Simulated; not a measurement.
# CdGeAu, r2SCAN0: a self-consistent calculation at fixed positions

Program: an electronic-structure code (development build), plane waves with its own PAW datasets. The cell is a known structure type with other elements put in, then strained and with its atoms displaced. It was generated, and needn't be a real material.

## Input

Lengths are in Å, energies in eV and positions fractional. Keys for the starting density, mixing and convergence are left out.

```yaml
crystal:
  lattice:
    - [0.069466, 2.857094, 2.882407]
    - [3.018394, -0.06898, 3.020853]
    - [2.962553, 2.939698, -0.013139]
  atoms:
    - { symbol: Cd, position: [0.432394, 0.549172, 0.487562] }
    - { symbol: Ge, position: [0.992039, 0.979781, 0.041337] }
    - { symbol: Au, position: [0.278605, 0.164982, 0.300117] }
kpoints:
  mp_grid: { grid: [4, 3, 3], shift: [0, 0, 0] }
magnetization:
  spin_polarized: false
scf:
  occupations: { method: gaussian, width: 0.0222 }
hamiltonian:
  pseudopotentials: { kind: paw }
  xc: r2scan0
basis:
  ecutwfc: 500
```

## Result

The hybrid ran on the mesh above. Its free energy and density were then corrected to a 6×5×5 mesh, by adding the change that an r2SCAN run showed between the two meshes.

- Free energy: -25727.7470 eV per cell, -8575.9157 eV per atom (its zero depends on the PAW datasets)
- Valence electrons: 53
- k-points at the start of the run: 19
- Spin: not polarised

Electrons near each atom are the smooth valence density's integral over a sphere (radii in Å: Cd 1.40, Ge 1.40, Au 1.40). The spheres may overlap, only waves up to 11 Å⁻¹ are summed, and the values aren't ionic charges.

| Atom | Electrons |
|---|---|
| Cd 1 | 19.42 |
| Ge 2 | 13.32 |
| Au 3 | 18.63 |

Long-wave Fourier components of the smooth valence density, as its integral over the cell times exp(-iG·r), in electrons:

| h k l | d, Å | Re | Im |
|---|---|---|---|
| 0 1 0 | 3.505 | 3.10 | -5.54 |
| 0 0 1 | 3.419 | -8.55 | -16.2 |
| 1 1 1 | 3.398 | -4.47 | 9.29 |
| 1 0 0 | 3.293 | -5.14 | -17.8 |
| 0 1 1 | 2.954 | 11.2 | -6.84 |
| 1 1 0 | 2.953 | 11.8 | -0.79 |
| 1 0 1 | 2.930 | 10.8 | 9.87 |
| 0 1 -1 | 2.136 | 21.5 | 4.97 |
| 1 2 1 | 2.134 | 24.1 | 3.43 |
| 1 1 2 | 2.087 | 23.7 | -1.94 |
| 1 -1 0 | 2.074 | 20.2 | 1.01 |
| 1 0 -1 | 2.045 | 23.2 | 6.47 |
| 2 1 1 | 2.028 | 22.1 | 4.22 |
| 1 2 0 | 1.826 | -6.20 | 7.32 |

This state isn't known to be the ground state.
